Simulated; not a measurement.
# Cl8Sn4, a composed functional: a self-consistent calculation at fixed positions

Program: an electronic-structure code (development build), plane waves with its own PAW datasets. The cell matches entry 2310517 of the Crystallography Open Database, at 0.982 times its volume per atom.

## Input

Lengths are in Å, energies in eV and positions fractional. Keys for the starting density, mixing and convergence are left out.

```yaml
crystal:
  lattice:
    - [7.74683908, 0.0, 0.0]
    - [0.0, 9.15246342, 0.0]
    - [0.0, 0.0, 4.40375942]
  atoms:
    - { symbol: Cl, position: [0.022, 0.845, 0.25] }
    - { symbol: Cl, position: [0.978, 0.155, 0.75] }
    - { symbol: Cl, position: [0.522, 0.655, 0.25] }
    - { symbol: Cl, position: [0.478, 0.345, 0.75] }
    - { symbol: Cl, position: [0.644, 0.075, 0.25] }
    - { symbol: Cl, position: [0.356, 0.925, 0.75] }
    - { symbol: Cl, position: [0.144, 0.425, 0.25] }
    - { symbol: Cl, position: [0.856, 0.575, 0.75] }
    - { symbol: Sn, position: [0.231, 0.074, 0.25] }
    - { symbol: Sn, position: [0.769, 0.926, 0.75] }
    - { symbol: Sn, position: [0.731, 0.426, 0.25] }
    - { symbol: Sn, position: [0.269, 0.574, 0.75] }
kpoints:
  mp_grid: { grid: [3, 2, 4], shift: [0.5, 0.5, 0.0] }
magnetization:
  spin_polarized: false
scf:
  occupations: { method: fermi_dirac, width: 0.1087 }
  lower_state_search: "off"
hamiltonian:
  pseudopotentials: { kind: paw }
  xc: { exchange: { pbe: 0.1, b88: 0.9 }, correlation: pbe }
basis:
  ecutwfc: 420
```

## Result

- Free energy: -32843.8239 eV per cell, -2736.9853 eV per atom (its zero depends on the PAW datasets)
- Energy extrapolated to zero smearing: -32843.8239 eV per cell
- Valence electrons: 112
- k-points at the start of the run: 6
- Spin: not polarised

Electrons near each atom are the smooth valence density's integral over a sphere (radii in Å: Cl 1.28, Sn 1.40). The spheres may overlap, only waves up to 11 Å⁻¹ are summed, and the values aren't ionic charges.

| Atom | Electrons |
|---|---|
| Cl 1 | 6.20 |
| Cl 2 | 6.20 |
| Cl 3 | 6.20 |
| Cl 4 | 6.20 |
| Cl 5 | 6.20 |
| Cl 6 | 6.20 |
| Cl 7 | 6.20 |
| Cl 8 | 6.20 |
| Sn 9 | 11.92 |
| Sn 10 | 11.92 |
| Sn 11 | 11.92 |
| Sn 12 | 11.92 |

Long-wave Fourier components of the smooth valence density, as its integral over the cell times exp(-iG·r), in electrons:

| h k l | d, Å | Re | Im |
|---|---|---|---|
| 1 1 0 | 5.913 | 5.11 | 0.00 |
| 1 -1 0 | 5.913 | 5.11 | 0.00 |
| 0 2 0 | 4.576 | 29.8 | 0.00 |
| 0 1 1 | 3.968 | -10.6 | 0.00 |
| 0 1 -1 | 3.968 | 10.6 | 0.00 |
| 1 2 0 | 3.940 | -16.6 | 0.00 |
| 1 -2 0 | 3.940 | 16.6 | 0.00 |
| 2 0 0 | 3.873 | -24.0 | 0.00 |
| 2 1 0 | 3.567 | -7.51 | 0.00 |
| 2 -1 0 | 3.567 | 7.51 | 0.00 |
| 1 1 1 | 3.532 | -21.6 | 0.00 |
| 1 1 -1 | 3.532 | 21.6 | 0.00 |
| 1 -1 1 | 3.532 | -21.6 | 0.00 |
| 1 -1 -1 | 3.532 | 21.6 | 0.00 |

This state isn't known to be the ground state.
